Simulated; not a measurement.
# YbCu4Ga8, r2SCAN: a self-consistent calculation at fixed positions

Program: an electronic-structure code (development build), plane waves with its own PAW datasets. The cell is strained, with displaced atoms. It was generated, and needn't be a real material.

## Input

Lengths are in Å, energies in eV and positions fractional. Keys for the starting density, mixing and convergence are left out.

```yaml
crystal:
  lattice:
    - [-0.034261, -0.089555, 5.052438]
    - [4.459616, -4.53556, 2.57263]
    - [4.382823, 4.424506, -2.630144]
  atoms:
    - { symbol: Yb, position: [0.015743, 0.982914, 0.001746] }
    - { symbol: Cu, position: [0.482471, 0.988406, 0.50647] }
    - { symbol: Cu, position: [0.523882, 0.479811, 0.023851] }
    - { symbol: Cu, position: [0.959942, 0.017306, 0.491339] }
    - { symbol: Cu, position: [0.986626, 0.516021, 0.026162] }
    - { symbol: Ga, position: [0.983946, 0.329849, 0.330259] }
    - { symbol: Ga, position: [0.331623, 0.642583, 0.341297] }
    - { symbol: Ga, position: [0.010064, 0.640919, 0.647206] }
    - { symbol: Ga, position: [0.657264, 0.351057, 0.662238] }
    - { symbol: Ga, position: [0.476763, 0.780023, 0.760409] }
    - { symbol: Ga, position: [0.313795, 0.206591, 0.79819] }
    - { symbol: Ga, position: [0.49901, 0.214137, 0.22924] }
    - { symbol: Ga, position: [0.715295, 0.768357, 0.194163] }
kpoints:
  mp_grid: { grid: [4, 3, 3], shift: [0.5, 0.0, 0.0] }
magnetization:
  spin_polarized: false
scf:
  occupations: { method: cold, width: 0.0149 }
  lower_state_search: standard
hamiltonian:
  pseudopotentials: { kind: paw }
  xc: r2scan
basis:
  ecutwfc: 500
```

## Result

- Free energy: -70654.9371 eV per cell, -5434.9952 eV per atom (its zero depends on the PAW datasets)
- Energy extrapolated to zero smearing: -70654.9373 eV per cell
- Valence electrons: 204
- k-points at the start of the run: 18
- Spin: not polarised

Electrons near each atom are the smooth valence density's integral over a sphere (radii in Å: Yb 1.40, Cu 1.40, Ga 1.40). The spheres may overlap, only waves up to 11 Å⁻¹ are summed, and the values aren't ionic charges.

| Atom | Electrons |
|---|---|
| Yb 1 | 22.11 |
| Cu 2 | 18.74 |
| Cu 3 | 18.87 |
| Cu 4 | 18.81 |
| Cu 5 | 18.91 |
| Ga 6 | 12.20 |
| Ga 7 | 12.18 |
| Ga 8 | 12.01 |
| Ga 9 | 12.05 |
| Ga 10 | 12.20 |
| Ga 11 | 12.16 |
| Ga 12 | 12.30 |
| Ga 13 | 12.32 |

Long-wave Fourier components of the smooth valence density, as its integral over the cell times exp(-iG·r), in electrons:

| h k l | d, Å | Re | Im |
|---|---|---|---|
| 0 1 0 | 6.340 | 3.50 | 0.18 |
| 0 0 1 | 6.181 | 5.72 | -6.54 |
| 1 1 -1 | 4.455 | 1.54 | 1.07 |
| 0 1 -1 | 4.432 | -29.2 | -3.57 |
| 0 1 1 | 4.420 | -32.6 | 7.00 |
| 1 0 -1 | 4.411 | 2.60 | 5.60 |
| 1 1 0 | 4.359 | 6.31 | -0.61 |
| 1 0 0 | 4.323 | 1.57 | 3.24 |
| 1 2 -1 | 3.176 | 15.3 | 2.51 |
| 0 2 0 | 3.170 | 29.1 | -1.52 |
| 1 1 -2 | 3.155 | 15.2 | -4.57 |
| 1 2 0 | 3.139 | 12.1 | -5.38 |
| 1 0 -2 | 3.137 | 11.3 | 2.99 |
| 1 -1 -1 | 3.129 | 15.1 | -12.0 |

This state isn't known to be the ground state.
